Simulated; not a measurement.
# CuP, PBE +U: a self-consistent calculation at fixed positions

Program: an electronic-structure code (development build), plane waves with its own PAW datasets. The cell is a known structure type with other elements put in, at an estimated volume. It was generated, and needn't be a real material.

## Input

Lengths are in Å, energies in eV and positions fractional. Keys for the starting density, mixing and convergence are left out.

```yaml
crystal:
  lattice:
    - [0.0, 2.57066922, 2.57066922]
    - [2.57066922, 0.0, 2.57066922]
    - [2.57066922, 2.57066922, 0.0]
  atoms:
    - { symbol: Cu, position: [0.0, 0.0, 0.0], spin: 1.0 }
    - { symbol: P, position: [0.25, 0.25, 0.25] }
kpoints:
  mp_grid: { grid: [6, 6, 6], shift: [0.0, 0.0, 0.0] }
magnetization:
  spin_polarized: true
scf:
  occupations: { method: fermi_dirac }
hamiltonian:
  pseudopotentials: { kind: paw }
  xc: pbe
  hubbard:
    sites: [{ species: Cu, l: d, u_eff: 4.12 }]
    projectors: all-electron-ortho-atomic
basis:
  ecutwfc: 420
```

## Result

- Free energy: -7379.5897 eV per cell, -3689.7948 eV per atom (its zero depends on the PAW datasets)
- Energy extrapolated to zero smearing: -7379.5689 eV per cell
- Valence electrons: 24
- k-points at the start of the run: 16
- Spin: collinear, with every site's spin moment under 0.01 μB

Electrons near each atom are the smooth valence density's integral over a sphere (radii in Å: Cu 1.40, P 1.39). The spheres may overlap, only waves up to 11 Å⁻¹ are summed, and the values aren't ionic charges.

| Atom | Electrons |
|---|---|
| Cu 1 | 19.02 |
| P 2 | 4.70 |

Eigenvalues of the Hubbard occupation matrices (spin up; spin down):

- Cu 1 3d: 0.95 0.95 0.95 0.98 0.98; 0.95 0.95 0.95 0.98 0.98

Long-wave Fourier components of the smooth valence density, as its integral over the cell times exp(-iG·r), in electrons:

| h k l | d, Å | Re | Im |
|---|---|---|---|
| 0 0 1 | 2.968 | 14.5 | -1.66 |
| 0 1 0 | 2.968 | 14.5 | -1.66 |
| 1 0 0 | 2.968 | 14.5 | -1.66 |
| 1 1 1 | 2.968 | 14.5 | 1.66 |
| 0 1 1 | 2.571 | 12.3 | 0.00 |
| 1 0 1 | 2.571 | 12.3 | 0.00 |
| 1 1 0 | 2.571 | 12.3 | 0.00 |
| 0 1 -1 | 1.818 | 10.6 | 0.00 |
| 1 0 -1 | 1.818 | 10.6 | 0.00 |
| 1 1 2 | 1.818 | 10.6 | 0.00 |
| 1 2 1 | 1.818 | 10.6 | 0.00 |
| 1 -1 0 | 1.818 | 10.6 | 0.00 |
| 2 1 1 | 1.818 | 10.6 | 0.00 |
| 0 1 2 | 1.550 | 8.87 | -0.16 |

This state isn't known to be the ground state.
